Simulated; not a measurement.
# Na4C2O6, a composed functional: a self-consistent calculation at fixed positions

Program: an electronic-structure code (development build), plane waves with its own PAW datasets. The cell matches entry 9011305 of the Crystallography Open Database, at 0.962 times its volume per atom.

## Input

Lengths are in Å, energies in eV and positions fractional. Keys for the starting density, mixing and convergence are left out.

```yaml
crystal:
  lattice:
    - [4.392507, 2.58525052, 0.0]
    - [4.392507, -2.58525052, 0.0]
    - [1.21766929, 0.0, -5.79328134]
  atoms:
    - { symbol: Na, position: [0.0, 0.0, 0.0] }
    - { symbol: Na, position: [0.0, 0.0, 0.5] }
    - { symbol: Na, position: [0.67125, 0.67125, 0.25216] }
    - { symbol: Na, position: [0.32875, 0.32875, 0.74784] }
    - { symbol: C, position: [0.66454, 0.66454, 0.75113] }
    - { symbol: C, position: [0.33546, 0.33546, 0.24887] }
    - { symbol: O, position: [0.3952, 0.8083, 0.71333] }
    - { symbol: O, position: [0.1917, 0.6048, 0.28667] }
    - { symbol: O, position: [0.6048, 0.1917, 0.28667] }
    - { symbol: O, position: [0.8083, 0.3952, 0.71333] }
    - { symbol: O, position: [0.78941, 0.78941, 0.82528] }
    - { symbol: O, position: [0.21059, 0.21059, 0.17472] }
kpoints:
  mp_grid: { grid: [4, 4, 3], shift: [0.5, 0.5, 0.0] }
magnetization:
  spin_polarized: false
scf:
  occupations: { method: fermi_dirac }
  lower_state_search: "off"
hamiltonian:
  pseudopotentials: { kind: paw }
  xc: { exchange: { slater: 0.39, rpw86: 0.61 }, correlation: pbesol }
basis:
  ecutwfc: 420
```

## Result

- Free energy: -9815.4086 eV per cell, -817.9507 eV per atom (its zero depends on the PAW datasets)
- Energy extrapolated to zero smearing: -9815.4086 eV per cell
- Valence electrons: 80
- k-points at the start of the run: 16
- Spin: not polarised

Electrons near each atom are the smooth valence density's integral over a sphere (radii in Å: Na 1.40, C 1.06, O 0.95). The spheres may overlap, only waves up to 11 Å⁻¹ are summed, and the values aren't ionic charges.

| Atom | Electrons |
|---|---|
| Na 1 | 8.55 |
| Na 2 | 8.55 |
| Na 3 | 8.29 |
| Na 4 | 8.29 |
| C 5 | 6.46 |
| C 6 | 6.46 |
| O 7 | 6.03 |
| O 8 | 6.03 |
| O 9 | 6.03 |
| O 10 | 6.03 |
| O 11 | 6.00 |
| O 12 | 6.00 |

Long-wave Fourier components of the smooth valence density, as its integral over the cell times exp(-iG·r), in electrons:

| h k l | d, Å | Re | Im |
|---|---|---|---|
| 0 0 1 | 5.793 | -0.18 | 0.00 |
| 0 1 0 | 4.431 | 3.23 | 0.00 |
| 1 0 0 | 4.431 | 3.23 | 0.00 |
| 1 1 0 | 4.299 | 1.01 | 0.00 |
| 1 1 1 | 3.852 | 1.52 | 0.00 |
| 0 1 1 | 3.715 | -1.09 | 0.00 |
| 1 0 1 | 3.715 | -1.09 | 0.00 |
| 0 1 -1 | 3.352 | 5.05 | 0.00 |
| 1 0 -1 | 3.352 | 5.05 | 0.00 |
| 1 1 -1 | 3.155 | -10.8 | 0.00 |
| 0 0 2 | 2.897 | -25.0 | 0.00 |
| 1 1 2 | 2.670 | 11.3 | 0.00 |
| 1 -1 0 | 2.585 | 22.2 | 0.00 |
| 0 1 2 | 2.552 | 16.4 | 0.00 |

This state isn't known to be the ground state.
